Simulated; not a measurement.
# Bi2I6Sc10Pb6, a composed functional: a self-consistent calculation at fixed positions

Program: an electronic-structure code (development build), plane waves with its own PAW datasets. The cell is a stack of two films. It was generated, and needn't be a real material.

## Input

Lengths are in Å, energies in eV and positions fractional. Keys for the starting density, mixing and convergence are left out.

```yaml
crystal:
  lattice:
    - [8.12197, 0.065819, 0.052875]
    - [4.003981, -7.016483, 0.067511]
    - [0.092023, -0.082541, 14.135722]
  atoms:
    - { symbol: Bi, position: [0.169782, 0.581476, 0.061662] }
    - { symbol: Bi, position: [0.795293, 0.292389, 0.072014] }
    - { symbol: I, position: [0.811191, 0.623642, 0.381613] }
    - { symbol: I, position: [0.196009, 0.940972, 0.379482] }
    - { symbol: I, position: [0.458173, 0.260678, 0.373943] }
    - { symbol: I, position: [0.798023, 0.954761, 0.170864] }
    - { symbol: I, position: [0.467021, 0.604397, 0.160031] }
    - { symbol: I, position: [0.155865, 0.260669, 0.16442] }
    - { symbol: Sc, position: [0.964667, 0.400857, 0.79474] }
    - { symbol: Sc, position: [0.292045, 0.740448, 0.557717] }
    - { symbol: Sc, position: [0.295137, 0.77493, 0.789027] }
    - { symbol: Sc, position: [0.963235, 0.40734, 0.536258] }
    - { symbol: Pb, position: [0.235419, 0.067301, 0.916721] }
    - { symbol: Pb, position: [0.23431, 0.458763, 0.665919] }
    - { symbol: Pb, position: [0.612471, 0.451577, 0.915855] }
    - { symbol: Pb, position: [0.034961, 0.066766, 0.662688] }
    - { symbol: Pb, position: [0.028352, 0.65656, 0.920983] }
    - { symbol: Pb, position: [0.625554, 0.697562, 0.659307] }
    - { symbol: Sc, position: [0.877737, 0.065085, 0.919702] }
    - { symbol: Sc, position: [0.88236, 0.827597, 0.667545] }
    - { symbol: Sc, position: [0.627653, 0.846363, 0.908485] }
    - { symbol: Sc, position: [0.371861, 0.072777, 0.662363] }
    - { symbol: Sc, position: [0.393446, 0.33484, 0.900919] }
    - { symbol: Sc, position: [0.664135, 0.29624, 0.676546] }
kpoints:
  mp_grid: { grid: [3, 3, 2], shift: [0.0, 0.5, 0.0] }
magnetization:
  spin_polarized: false
scf:
  occupations: { method: methfessel_paxton, width: 0.0546 }
  lower_state_search: "off"
hamiltonian:
  pseudopotentials: { kind: paw }
  xc: { exchange: { pbe: 0.24, rpbe: 0.76 }, correlation: pbe }
basis:
  ecutwfc: 420
```

## Result

- Free energy: -162830.6436 eV per cell, -6784.6101 eV per atom (its zero depends on the PAW datasets)
- Energy extrapolated to zero smearing: -162830.6435 eV per cell
- Valence electrons: 326
- k-points at the start of the run: 10
- Spin: not polarised

Electrons near each atom are the smooth valence density's integral over a sphere (radii in Å: Bi 1.40, I 1.40, Sc 1.40, Pb 1.40). The spheres may overlap, only waves up to 11 Å⁻¹ are summed, and the values aren't ionic charges.

| Atom | Electrons |
|---|---|
| Bi 1 | 13.23 |
| Bi 2 | 12.93 |
| I 3 | 15.10 |
| I 4 | 15.07 |
| I 5 | 15.02 |
| I 6 | 15.04 |
| I 7 | 15.09 |
| I 8 | 15.07 |
| Sc 9 | 9.43 |
| Sc 10 | 9.43 |
| Sc 11 | 9.49 |
| Sc 12 | 9.36 |
| Pb 13 | 12.26 |
| Pb 14 | 12.31 |
| Pb 15 | 12.49 |
| Pb 16 | 12.46 |
| Pb 17 | 12.71 |
| Pb 18 | 12.34 |
| Sc 19 | 9.60 |
| Sc 20 | 9.48 |
| Sc 21 | 9.40 |
| Sc 22 | 9.56 |
| Sc 23 | 9.74 |
| Sc 24 | 9.44 |

Long-wave Fourier components of the smooth valence density, as its integral over the cell times exp(-iG·r), in electrons:

| h k l | d, Å | Re | Im |
|---|---|---|---|
| 0 0 1 | 14.134 | 26.4 | 37.4 |
| 1 0 0 | 7.087 | 14.2 | -15.9 |
| 0 0 2 | 7.067 | -4.85 | -13.7 |
| 0 1 0 | 7.048 | -17.9 | -3.00 |
| 1 1 0 | 6.987 | 8.68 | -7.71 |
| 1 0 1 | 6.349 | 7.99 | 12.7 |
| 0 1 1 | 6.338 | -16.3 | -12.2 |
| 1 0 -1 | 6.321 | -1.78 | 2.65 |
| 1 1 1 | 6.307 | 25.6 | 20.3 |
| 0 1 -1 | 6.278 | -2.98 | -11.9 |
| 1 1 -1 | 6.221 | 6.57 | 16.1 |
| 0 1 2 | 5.020 | -16.2 | 8.03 |
| 1 0 2 | 5.018 | 10.5 | -10.9 |
| 1 1 2 | 5.012 | 7.97 | -11.8 |

This state isn't known to be the ground state.
